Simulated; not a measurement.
# ReO6MgSr2, PBE +U: a self-consistent calculation at fixed positions

Program: an electronic-structure code (development build), plane waves with its own PAW datasets. The cell is strained, with displaced atoms. It was generated, and needn't be a real material.

## Input

Lengths are in Å, energies in eV and positions fractional. Keys for the starting density, mixing and convergence are left out.

```yaml
crystal:
  lattice:
    - [0.026763, 5.650776, -0.110896]
    - [5.547353, 0.026763, 0.022817]
    - [2.770832, 2.917632, -4.052566]
  atoms:
    - { symbol: Re, position: [0.997892, 0.007714, 0.993802] }
    - { symbol: O, position: [0.258932, 0.238904, 0.007055] }
    - { symbol: O, position: [0.243964, 0.743624, 0.013536] }
    - { symbol: O, position: [0.76043, 0.749689, 0.008742] }
    - { symbol: O, position: [0.743117, 0.233943, 0.023138] }
    - { symbol: Mg, position: [0.492595, 0.519336, 0.98584] }
    - { symbol: O, position: [0.223661, 0.236121, 0.509496] }
    - { symbol: O, position: [0.766955, 0.754534, 0.506024] }
    - { symbol: Sr, position: [0.739809, 0.253912, 0.511589] }
    - { symbol: Sr, position: [0.254371, 0.720889, 0.519592] }
kpoints:
  mp_grid: { grid: [4, 4, 5], shift: [0.0, 0.5, 0.0] }
magnetization:
  spin_polarized: true
scf:
  occupations: { method: cold, width: 0.2665 }
hamiltonian:
  pseudopotentials: { kind: paw }
  xc: pbe
  hubbard:
    projectors: all-electron-ortho-atomic
    sites:
      - { species: Re, l: d, u_eff: 2.19 }
      - { species: O, l: p, u_eff: 0.0 }
    v: [{ species: [Re, O], l: [d, p], v: 0.51, r_cut: 2.274 }]
basis:
  ecutwfc: 420
```

## Result

- Free energy: -23292.3418 eV per cell, -2329.2342 eV per atom (its zero depends on the PAW datasets)
- Energy extrapolated to zero smearing: -23292.3473 eV per cell
- Valence electrons: 81
- k-points at the start of the run: 40
- Spin: collinear
- Total spin moment of the cell: about 1.0 μB

Electrons near each atom are the smooth valence density's integral over a sphere (radii in Å: Re 1.40, O 0.95, Mg 1.40, Sr 1.40). The spheres may overlap, only waves up to 11 Å⁻¹ are summed, and the values aren't ionic charges. The spin moments are the program's own, from other spheres that don't overlap.

| Atom | Electrons | Spin moment, μB |
|---|---|---|
| Re 1 | 14.30 | 0.43 |
| O 2 | 5.70 | 0.03 |
| O 3 | 5.73 | 0.01 |
| O 4 | 5.74 | 0.04 |
| O 5 | 5.73 | 0.02 |
| Mg 6 | 10.24 | 0.00 |
| O 7 | 5.71 | 0.03 |
| O 8 | 5.70 | 0.01 |
| Sr 9 | 8.03 | 0.00 |
| Sr 10 | 8.02 | 0.00 |

Long-wave Fourier components of the smooth valence density, as its integral over the cell times exp(-iG·r), in electrons:

| h k l | d, Å | Re | Im |
|---|---|---|---|
| 1 0 1 | 4.704 | 2.88 | -0.77 |
| 0 1 0 | 4.579 | 2.67 | 0.48 |
| 0 1 1 | 4.543 | 3.65 | 0.12 |
| 1 0 0 | 4.533 | 3.53 | -0.25 |
| 0 0 1 | 4.006 | 16.1 | 1.13 |
| 1 1 1 | 3.977 | 16.0 | 0.99 |
| 1 -1 0 | 3.938 | 16.1 | 2.00 |
| 1 -1 1 | 2.857 | 14.1 | 1.64 |
| 1 1 2 | 2.853 | 14.6 | 0.60 |
| 2 0 1 | 2.824 | 13.9 | 3.13 |
| 1 1 0 | 2.792 | 14.1 | 0.71 |
| 0 2 1 | 2.773 | 13.8 | -1.33 |
| 1 -1 -1 | 2.763 | 13.9 | -0.53 |
| 1 0 2 | 2.452 | 0.77 | -0.90 |

This state isn't known to be the ground state.
